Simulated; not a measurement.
# Cl2, PBE: a self-consistent calculation at fixed positions

Program: an electronic-structure code (development build), plane waves with its own PAW datasets. The cell is a known structure type with other elements put in, then strained and with its atoms displaced. It was generated, and needn't be a real material.

## Input

Lengths are in Å, energies in eV and positions fractional. Keys for the starting density, mixing and convergence are left out.

```yaml
crystal:
  lattice:
    - [3.104467, -0.033446, 0.009377]
    - [1.523263, 2.614164, -0.038754]
    - [0.017683, -0.0946, 5.846711]
  atoms:
    - { symbol: Cl, position: [0.658985, 0.496992, 0.232879] }
    - { symbol: Cl, position: [0.236083, 0.43133, 0.761445] }
kpoints:
  mp_grid: { grid: [7, 7, 3], shift: [0.0, 0.0, 0.0] }
magnetization:
  spin_polarized: false
scf:
  occupations: { method: fermi_dirac, width: 0.0278 }
  lower_state_search: "off"
hamiltonian:
  pseudopotentials: { kind: paw }
  xc: pbe
basis:
  ecutwfc: 420
```

## Result

- Free energy: -2157.2381 eV per cell, -1078.6190 eV per atom (its zero depends on the PAW datasets)
- Energy extrapolated to zero smearing: -2157.2298 eV per cell
- Valence electrons: 14
- k-points at the start of the run: 74
- Spin: not polarised

Electrons near each atom are the smooth valence density's integral over a sphere (radii in Å: Cl 1.28). The spheres may overlap, only waves up to 11 Å⁻¹ are summed, and the values aren't ionic charges.

| Atom | Electrons |
|---|---|
| Cl 1 | 5.85 |
| Cl 2 | 5.85 |

Long-wave Fourier components of the smooth valence density, as its integral over the cell times exp(-iG·r), in electrons:

| h k l | d, Å | Re | Im |
|---|---|---|---|
| 0 0 1 | 5.844 | 1.02 | 0.02 |
| 0 0 2 | 2.922 | -6.29 | -0.22 |
| 1 0 0 | 2.699 | -1.30 | -0.45 |
| 1 1 0 | 2.648 | 0.17 | 0.11 |
| 0 1 0 | 2.629 | -5.27 | -1.21 |
| 1 0 1 | 2.470 | 4.30 | 1.56 |
| 1 0 -1 | 2.430 | -4.38 | -1.41 |
| 0 1 -1 | 2.428 | -1.34 | -0.28 |
| 1 1 -1 | 2.423 | 4.01 | 2.38 |
| 1 1 1 | 2.401 | -3.82 | -2.47 |
| 0 1 1 | 2.369 | 0.50 | 0.12 |
| 1 0 2 | 2.004 | 1.04 | 0.40 |
| 0 1 -2 | 1.987 | 2.41 | 0.46 |
| 1 1 -2 | 1.974 | 0.33 | 0.19 |

This state isn't known to be the ground state.
